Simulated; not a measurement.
# Cd13O13, PBEsol: a self-consistent calculation at fixed positions

Program: an electronic-structure code (development build), plane waves with its own PAW datasets. The cell is a slab in vacuum. It was generated, and needn't be a real material.

## Input

Lengths are in Å, energies in eV and positions fractional. Keys for the starting density, mixing and convergence are left out.

```yaml
crystal:
  lattice:
    - [3.28544, 0.0, 0.0]
    - [-1.791273, -2.800747, 0.0]
    - [0.0, 0.0, 50.96882681]
  atoms:
    - { symbol: Cd, position: [0.102058, 0.952576, 0.1667686] }
    - { symbol: Cd, position: [0.302855, 0.542804, 0.22206217] }
    - { symbol: Cd, position: [0.619813, 0.220034, 0.27366201] }
    - { symbol: Cd, position: [0.884283, 0.851343, 0.32699112] }
    - { symbol: Cd, position: [0.146628, 0.521501, 0.38175726] }
    - { symbol: Cd, position: [0.4233, 0.14, 0.43429524] }
    - { symbol: Cd, position: [0.678276, 0.779022, 0.48845378] }
    - { symbol: Cd, position: [0.931915, 0.42025, 0.54058461] }
    - { symbol: Cd, position: [0.220501, 0.092303, 0.59341926] }
    - { symbol: Cd, position: [0.499699, 0.727882, 0.64779518] }
    - { symbol: Cd, position: [0.777239, 0.378993, 0.70025743] }
    - { symbol: Cd, position: [0.026635, 0.020646, 0.75407654] }
    - { symbol: Cd, position: [0.283529, 0.672266, 0.80811659] }
    - { symbol: O, position: [0.69777, 0.242927, 0.19489381] }
    - { symbol: O, position: [0.966692, 0.89752, 0.24730171] }
    - { symbol: O, position: [0.223545, 0.497056, 0.30203578] }
    - { symbol: O, position: [0.505339, 0.172928, 0.35475728] }
    - { symbol: O, position: [0.766602, 0.814023, 0.40836435] }
    - { symbol: O, position: [0.046155, 0.461906, 0.46059942] }
    - { symbol: O, position: [0.338321, 0.13869, 0.51407374] }
    - { symbol: O, position: [0.584357, 0.775958, 0.56617071] }
    - { symbol: O, position: [0.85796, 0.408757, 0.62075689] }
    - { symbol: O, position: [0.125772, 0.06973, 0.67387752] }
    - { symbol: O, position: [0.402226, 0.705899, 0.72813763] }
    - { symbol: O, position: [0.682875, 0.387071, 0.78078608] }
    - { symbol: O, position: [0.948948, 0.99893, 0.8332314] }
kpoints:
  mp_grid: { grid: [6, 6, 1], shift: [0.0, 0.5, 0.0] }
magnetization:
  spin_polarized: false
scf:
  occupations: { method: fermi_dirac }
  lower_state_search: "off"
hamiltonian:
  pseudopotentials: { kind: paw }
  xc: pbesol
efield:
  axis: 3
  dipole_correction: true
basis:
  ecutwfc: 420
```

## Result

- Free energy: -113674.0427 eV per cell, -4372.0786 eV per atom (its zero depends on the PAW datasets)
- Energy extrapolated to zero smearing: -113673.9399 eV per cell
- Valence electrons: 338
- k-points at the start of the run: 18
- Spin: not polarised

Electrons near each atom are the smooth valence density's integral over a sphere (radii in Å: Cd 1.40, O 0.95). The spheres may overlap, only waves up to 11 Å⁻¹ are summed, and the values aren't ionic charges.

| Atom | Electrons |
|---|---|
| Cd 1 | 18.65 |
| Cd 2 | 18.85 |
| Cd 3 | 18.79 |
| Cd 4 | 18.83 |
| Cd 5 | 18.81 |
| Cd 6 | 18.84 |
| Cd 7 | 18.81 |
| Cd 8 | 18.88 |
| Cd 9 | 18.77 |
| Cd 10 | 18.83 |
| Cd 11 | 18.79 |
| Cd 12 | 18.84 |
| Cd 13 | 18.79 |
| O 14 | 5.58 |
| O 15 | 5.62 |
| O 16 | 5.60 |
| O 17 | 5.58 |
| O 18 | 5.61 |
| O 19 | 5.59 |
| O 20 | 5.62 |
| O 21 | 5.61 |
| O 22 | 5.58 |
| O 23 | 5.61 |
| O 24 | 5.59 |
| O 25 | 5.58 |
| O 26 | 5.35 |

Long-wave Fourier components of the smooth valence density, as its integral over the cell times exp(-iG·r), in electrons:

| h k l | d, Å | Re | Im |
|---|---|---|---|
| 0 0 1 | 50.969 | -128 | -5.03 |
| 0 0 2 | 25.484 | -72.0 | -5.78 |
| 0 0 3 | 16.990 | -13.5 | -1.18 |
| 0 0 4 | 12.742 | 26.1 | 3.68 |
| 0 0 5 | 10.194 | 29.6 | 5.54 |
| 0 0 6 | 8.495 | 11.8 | 2.96 |
| 0 0 7 | 7.281 | -8.56 | 0.69 |
| 0 0 8 | 6.371 | -18.6 | -9.19 |
| 0 0 9 | 5.663 | -11.0 | -5.47 |
| 0 0 10 | 5.097 | 1.72 | -0.50 |
| 0 0 11 | 4.633 | 9.53 | 8.58 |
| 0 0 12 | 4.247 | 15.9 | 11.1 |
| 0 0 13 | 3.921 | 1.63 | 0.91 |
| 0 0 14 | 3.641 | -11.7 | -12.8 |

This state isn't known to be the ground state.
